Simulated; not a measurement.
# AmO2, LDA +U with spin-orbit coupling: a self-consistent calculation at fixed positions

Program: an electronic-structure code (development build), plane waves with its own PAW datasets. The cell is a known structure type with other elements put in, at an estimated volume. It was generated, and needn't be a real material.

## Input

Lengths are in Å, energies in eV and positions fractional. Keys for the starting density, mixing and convergence are left out.

```yaml
crystal:
  lattice:
    - [0.0, 2.72490533, 2.72490533]
    - [2.72490533, 0.0, 2.72490533]
    - [2.72490533, 2.72490533, 0.0]
  atoms:
    - { symbol: Am, position: [0.0, 0.0, 0.0] }
    - { symbol: O, position: [0.25, 0.25, 0.25] }
    - { symbol: O, position: [0.75, 0.75, 0.75] }
kpoints:
  mp_grid: { grid: [6, 6, 6], shift: [0.0, 0.0, 0.0] }
magnetization:
  noncollinear: true
  spin_orbit: true
scf:
  occupations: { method: fermi_dirac }
hamiltonian:
  pseudopotentials: { kind: paw_fr }
  xc: lda
  hubbard:
    projectors: all-electron-ortho-atomic
    sites: [{ species: Am, l: f, u_eff: 3.33 }]
basis:
  ecutwfc: 420
```

## Result

- Free energy: -16423.3572 eV per cell, -5474.4524 eV per atom (its zero depends on the PAW datasets)
- Energy extrapolated to zero smearing: -16423.3026 eV per cell
- Valence electrons: 29
- k-points at the start of the run: 16
- Spin: spinor wavefunctions, with every site's spin moment under 0.01 μB

Electrons near each atom are the smooth valence density's integral over a sphere (radii in Å: Am 1.40, O 0.95). The spheres may overlap, only waves up to 11 Å⁻¹ are summed, and the values aren't ionic charges.

| Atom | Electrons |
|---|---|
| Am 1 | 14.26 |
| O 2 | 5.66 |
| O 3 | 5.66 |

Eigenvalues of the Hubbard occupation matrices (spin and orbital together):

- Am 1 5f: 0.04 0.04 0.05 0.05 0.05 0.05 0.10 0.10 0.71 0.71 0.98 0.98 0.98 0.98

Long-wave Fourier components of the smooth valence density, as the integral over the cell of the density times exp(-iG·r), in electrons:

| h k l | d, Å | Re | Im |
|---|---|---|---|
| 0 1 0 | 3.146 | 8.94 | 0.00 |
| 1 0 0 | 3.146 | 8.94 | 0.00 |
| 1 1 1 | 3.146 | 8.94 | 0.00 |
| 0 0 1 | 3.146 | 8.94 | 0.00 |
| 0 1 1 | 2.725 | -0.88 | 0.00 |
| 1 0 1 | 2.725 | -0.88 | 0.00 |
| 1 1 0 | 2.725 | -0.88 | 0.00 |
| 1 2 1 | 1.927 | 9.86 | 0.00 |
| 2 1 1 | 1.927 | 9.86 | 0.00 |
| 0 1 -1 | 1.927 | 9.86 | 0.00 |
| 1 0 -1 | 1.927 | 9.86 | 0.00 |
| 1 1 2 | 1.927 | 9.86 | 0.00 |
| 1 -1 0 | 1.927 | 9.86 | 0.00 |
| 1 2 2 | 1.643 | 2.76 | 0.00 |

A later search on this cell and these settings reached a state 450 meV per atom lower, so the state above isn't the ground state. An open f shell has many self-consistent states, and a run often ends in a higher one.
